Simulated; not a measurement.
# SrCl2, a composed functional: a self-consistent calculation at fixed positions

Program: an electronic-structure code (development build), plane waves with its own PAW datasets. The cell matches entry 9009042 of the Crystallography Open Database, at 0.989 times its volume per atom.

## Input

Lengths are in Å, energies in eV and positions fractional. Keys for the starting density, mixing and convergence are left out.

```yaml
crystal:
  lattice:
    - [0.0, 3.475285, 3.475285]
    - [3.475285, 0.0, 3.475285]
    - [3.475285, 3.475285, 0.0]
  atoms:
    - { symbol: Sr, position: [0.0, 0.0, 0.0] }
    - { symbol: Cl, position: [0.25, 0.25, 0.25] }
    - { symbol: Cl, position: [0.75, 0.75, 0.75] }
kpoints:
  mp_grid: { grid: [5, 5, 5], shift: [0.0, 0.0, 0.0] }
magnetization:
  spin_polarized: false
scf:
  occupations: { method: fermi_dirac }
  lower_state_search: "off"
hamiltonian:
  pseudopotentials: { kind: paw }
  xc: { exchange: slater, correlation: pbe }
basis:
  ecutwfc: 420
```

## Result

- Free energy: -5460.4596 eV per cell, -1820.1532 eV per atom (its zero depends on the PAW datasets)
- Energy extrapolated to zero smearing: -5460.4596 eV per cell
- Valence electrons: 24
- k-points at the start of the run: 10
- Spin: not polarised

Electrons near each atom are the smooth valence density's integral over a sphere (radii in Å: Sr 1.40, Cl 1.28). The spheres may overlap, only waves up to 11 Å⁻¹ are summed, and the values aren't ionic charges.

| Atom | Electrons |
|---|---|
| Sr 1 | 7.97 |
| Cl 2 | 6.18 |
| Cl 3 | 6.18 |

Long-wave Fourier components of the smooth valence density, as its integral over the cell times exp(-iG·r), in electrons:

| h k l | d, Å | Re | Im |
|---|---|---|---|
| 0 0 1 | 4.013 | 6.09 | 0.00 |
| 0 1 0 | 4.013 | 6.09 | 0.00 |
| 1 0 0 | 4.013 | 6.09 | 0.00 |
| 1 1 1 | 4.013 | 6.09 | 0.00 |
| 0 1 1 | 3.475 | -3.05 | 0.00 |
| 1 0 1 | 3.475 | -3.05 | 0.00 |
| 1 1 0 | 3.475 | -3.05 | 0.00 |
| 1 2 1 | 2.457 | 8.38 | 0.00 |
| 2 1 1 | 2.457 | 8.38 | 0.00 |
| 0 1 -1 | 2.457 | 8.38 | 0.00 |
| 1 0 -1 | 2.457 | 8.38 | 0.00 |
| 1 1 2 | 2.457 | 8.38 | 0.00 |
| 1 -1 0 | 2.457 | 8.38 | 0.00 |
| 0 1 2 | 2.096 | 2.56 | 0.00 |

This state isn't known to be the ground state.
